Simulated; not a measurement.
# Sm2Os4, a composed functional: a self-consistent calculation at fixed positions

Program: an electronic-structure code (development build), plane waves with its own PAW datasets. The cell is a known structure type with other elements put in, at an estimated volume. It was generated, and needn't be a real material.

## Input

Lengths are in Å, energies in eV and positions fractional. Keys for the starting density, mixing and convergence are left out.

```yaml
crystal:
  lattice:
    - [0.0, 4.027756, 4.027756]
    - [4.027756, 0.0, 4.027756]
    - [4.027756, 4.027756, 0.0]
  atoms:
    - { symbol: Sm, position: [0.0, 0.0, 0.0] }
    - { symbol: Sm, position: [0.25, 0.25, 0.25] }
    - { symbol: Os, position: [0.625, 0.625, 0.625] }
    - { symbol: Os, position: [0.125, 0.625, 0.625] }
    - { symbol: Os, position: [0.625, 0.625, 0.125] }
    - { symbol: Os, position: [0.625, 0.125, 0.625] }
kpoints:
  mp_grid: { grid: [2, 2, 2], shift: [0, 0, 0] }
magnetization:
  spin_polarized: false
scf:
  occupations: { method: fermi_dirac, width: 0.0704 }
hamiltonian:
  pseudopotentials: { kind: paw }
  xc:
    exchange: pbe
    correlation: pbe
    exx: { coeff: 0.436, omega: 0.102 }
basis:
  ecutwfc: 420
```

## Result

The hybrid ran on the mesh above. Its free energy and density were then corrected to a 4×4×4 mesh, by adding the change that a PBE run showed between the two meshes.

- Free energy: -62028.6739 eV per cell, -10338.1123 eV per atom (its zero depends on the PAW datasets)
- Valence electrons: 96
- Spin: not polarised

Electrons near each atom are the smooth valence density's integral over a sphere (radii in Å: Sm 1.40, Os 1.40). The spheres may overlap, only waves up to 11 Å⁻¹ are summed, and the values aren't ionic charges.

| Atom | Electrons |
|---|---|
| Sm 1 | 13.76 |
| Sm 2 | 13.76 |
| Os 3 | 14.60 |
| Os 4 | 14.60 |
| Os 5 | 14.60 |
| Os 6 | 14.60 |

Long-wave Fourier components of the smooth valence density, as the integral over the cell of the density times exp(-iG·r), in electrons:

| h k l | d, Å | Re | Im |
|---|---|---|---|
| 0 0 1 | 4.651 | -5.67 | 5.68 |
| 0 1 0 | 4.651 | -5.67 | 5.68 |
| 1 0 0 | 4.651 | -5.68 | 5.67 |
| 1 1 1 | 4.651 | -5.68 | -5.67 |
| 0 1 -1 | 2.848 | 16.4 | 0.00 |
| 1 0 -1 | 2.848 | 16.6 | -0.02 |
| 1 1 2 | 2.848 | 16.6 | 0.02 |
| 1 2 1 | 2.848 | 16.6 | 0.02 |
| 1 -1 0 | 2.848 | 16.6 | -0.02 |
| 2 1 1 | 2.848 | 16.4 | 0.00 |
| 0 1 2 | 2.429 | 16.8 | 16.9 |
| 0 2 1 | 2.429 | 16.8 | 16.9 |
| 1 0 2 | 2.429 | 16.8 | 16.8 |
| 1 1 -1 | 2.429 | 16.8 | -16.8 |

This state isn't known to be the ground state. Spin polarisation was switched off, and a magnetic state may lie much lower.
